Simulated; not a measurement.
# Cr4Si2O8, PBE +U: a self-consistent calculation at fixed positions

Program: an electronic-structure code (development build), plane waves with its own PAW datasets. The cell matches entry 9006276 of the Crystallography Open Database, at 1.008 times its volume per atom.

## Input

Lengths are in Å, energies in eV and positions fractional. Keys for the starting density, mixing and convergence are left out.

```yaml
crystal:
  lattice:
    - [0.0, 5.59923887, 4.80915914]
    - [2.85852449, 0.0, 4.80915914]
    - [2.85852449, 5.59923887, 0.0]
  atoms:
    - { symbol: Cr, position: [0.4816, 0.4816, 0.7684], spin: 3.0 }
    - { symbol: Cr, position: [0.7684, 0.7684, 0.4816], spin: 3.0 }
    - { symbol: Cr, position: [0.5184, 0.5184, 0.2316], spin: -3.0 }
    - { symbol: Cr, position: [0.2316, 0.2316, 0.5184], spin: -3.0 }
    - { symbol: Si, position: [0.125, 0.125, 0.125] }
    - { symbol: Si, position: [0.875, 0.875, 0.875] }
    - { symbol: O, position: [0.3229, 0.1401, 0.7747] }
    - { symbol: O, position: [0.1401, 0.3229, 0.2623] }
    - { symbol: O, position: [0.2623, 0.7747, 0.1401] }
    - { symbol: O, position: [0.7747, 0.2623, 0.3229] }
    - { symbol: O, position: [0.6771, 0.8599, 0.2253] }
    - { symbol: O, position: [0.8599, 0.6771, 0.7377] }
    - { symbol: O, position: [0.7377, 0.2253, 0.8599] }
    - { symbol: O, position: [0.2253, 0.7377, 0.6771] }
kpoints:
  mp_grid: { grid: [4, 4, 4], shift: [0.0, 0.5, 0.5] }
magnetization:
  spin_polarized: true
scf:
  occupations: { method: cold, width: 0.0642 }
hamiltonian:
  pseudopotentials: { kind: paw }
  xc: pbe
  hubbard:
    projectors: all-electron-ortho-atomic
    sites: [{ species: Cr, l: d, u_eff: 6.07 }]
basis:
  ecutwfc: 420
```

## Result

- Free energy: -19321.5082 eV per cell, -1380.1077 eV per atom (its zero depends on the PAW datasets)
- Energy extrapolated to zero smearing: -19321.5082 eV per cell
- Valence electrons: 112
- k-points at the start of the run: 32 (the crystal's symmetry wasn't imposed)
- Spin: collinear
- Total spin moment of the cell: about 0.0 μB

Electrons near each atom are the smooth valence density's integral over a sphere (radii in Å: Cr 1.40, Si 1.40, O 0.95). The spheres may overlap, only waves up to 11 Å⁻¹ are summed, and the values aren't ionic charges. The spin moments are the program's own, from other spheres that don't overlap.

| Atom | Electrons | Spin moment, μB |
|---|---|---|
| Cr 1 | 13.33 | -3.07 |
| Cr 2 | 13.33 | 3.07 |
| Cr 3 | 13.33 | -3.07 |
| Cr 4 | 13.33 | 3.07 |
| Si 5 | 7.08 | 0.00 |
| Si 6 | 7.08 | 0.00 |
| O 7 | 5.88 | -0.03 |
| O 8 | 5.88 | -0.03 |
| O 9 | 5.88 | 0.03 |
| O 10 | 5.88 | 0.03 |
| O 11 | 5.88 | -0.03 |
| O 12 | 5.88 | -0.03 |
| O 13 | 5.88 | 0.03 |
| O 14 | 5.88 | 0.03 |

Long-wave Fourier components of the smooth valence density, as its integral over the cell times exp(-iG·r), in electrons:

| h k l | d, Å | Re | Im |
|---|---|---|---|
| 0 0 1 | 4.500 | -14.1 | 0.00 |
| 0 1 0 | 4.500 | -14.1 | 0.00 |
| 1 0 0 | 4.500 | -14.1 | 0.00 |
| 1 1 1 | 4.500 | 14.1 | 0.00 |
| 0 1 -1 | 3.648 | -1.15 | 0.00 |
| 2 1 1 | 3.648 | 1.15 | 0.00 |
| 1 0 2 | 2.973 | 0.05 | 0.00 |
| 1 -1 1 | 2.973 | -0.05 | 0.00 |
| 2 0 1 | 2.973 | 0.05 | 0.00 |
| 2 1 2 | 2.973 | 0.05 | 0.00 |
| 2 0 2 | 2.800 | -25.7 | 0.00 |
| 1 1 -1 | 2.713 | 27.4 | 0.00 |
| 1 2 0 | 2.713 | -27.4 | 0.00 |
| 2 1 0 | 2.713 | -27.4 | 0.00 |

This state isn't known to be the ground state.
